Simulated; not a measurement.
# Na, r2SCAN: a self-consistent calculation at fixed positions

Program: an electronic-structure code (development build), plane waves with its own PAW datasets. The system is an isolated atom, molecule or cluster in a periodic box.

## Input

Lengths are in Å, energies in eV and positions fractional. Keys for the starting density, mixing and convergence are left out.

```yaml
crystal:
  lattice:
    - [10.092391, 0.0, 0.0]
    - [0.0, 9.652497, 0.0]
    - [0.0, 0.0, 11.57222]
  atoms:
    - { symbol: Na, position: [0.174012, 0.871211, 0.093315] }
kpoints:
  mp_grid: { grid: [1, 1, 1], shift: [0.0, 0.0, 0.0] }
magnetization:
  spin_polarized: false
scf:
  occupations: { method: fermi_dirac }
  lower_state_search: "off"
hamiltonian:
  pseudopotentials: { kind: paw }
  xc: r2scan
basis:
  ecutwfc: 500
```

## Result

- Free energy: -1487.3580 eV per cell, -1487.3580 eV per atom (its zero depends on the PAW datasets)
- Energy extrapolated to zero smearing: -1487.2887 eV per cell
- Valence electrons: 9
- k-points at the start of the run: 1
- Spin: not polarised

Electrons near each atom are the smooth valence density's integral over a sphere (radii in Å: Na 1.40). The spheres may overlap, only waves up to 11 Å⁻¹ are summed, and the values aren't ionic charges.

| Atom | Electrons |
|---|---|
| Na 1 | 8.13 |

Long-wave Fourier components of the smooth valence density, as its integral over the cell times exp(-iG·r), in electrons:

| h k l | d, Å | Re | Im |
|---|---|---|---|
| 0 0 1 | 11.572 | 7.20 | -4.78 |
| 1 0 0 | 10.092 | 3.92 | -7.58 |
| 0 1 0 | 9.652 | 5.86 | 6.14 |
| 1 0 1 | 7.606 | -0.90 | -8.22 |
| 1 0 -1 | 7.606 | 7.23 | -4.02 |
| 0 1 1 | 7.412 | 8.03 | 1.82 |
| 0 1 -1 | 7.412 | 1.44 | 8.11 |
| 1 1 0 | 6.976 | 7.83 | -2.29 |
| 1 -1 0 | 6.976 | -2.66 | -7.71 |
| 1 1 1 | 5.974 | 5.13 | -6.08 |
| 1 1 -1 | 5.974 | 7.60 | 2.37 |
| 1 -1 1 | 5.974 | -6.32 | -4.83 |
| 1 -1 -1 | 5.974 | 2.00 | -7.70 |
| 0 0 2 | 5.786 | 3.07 | -7.30 |

This state isn't known to be the ground state.
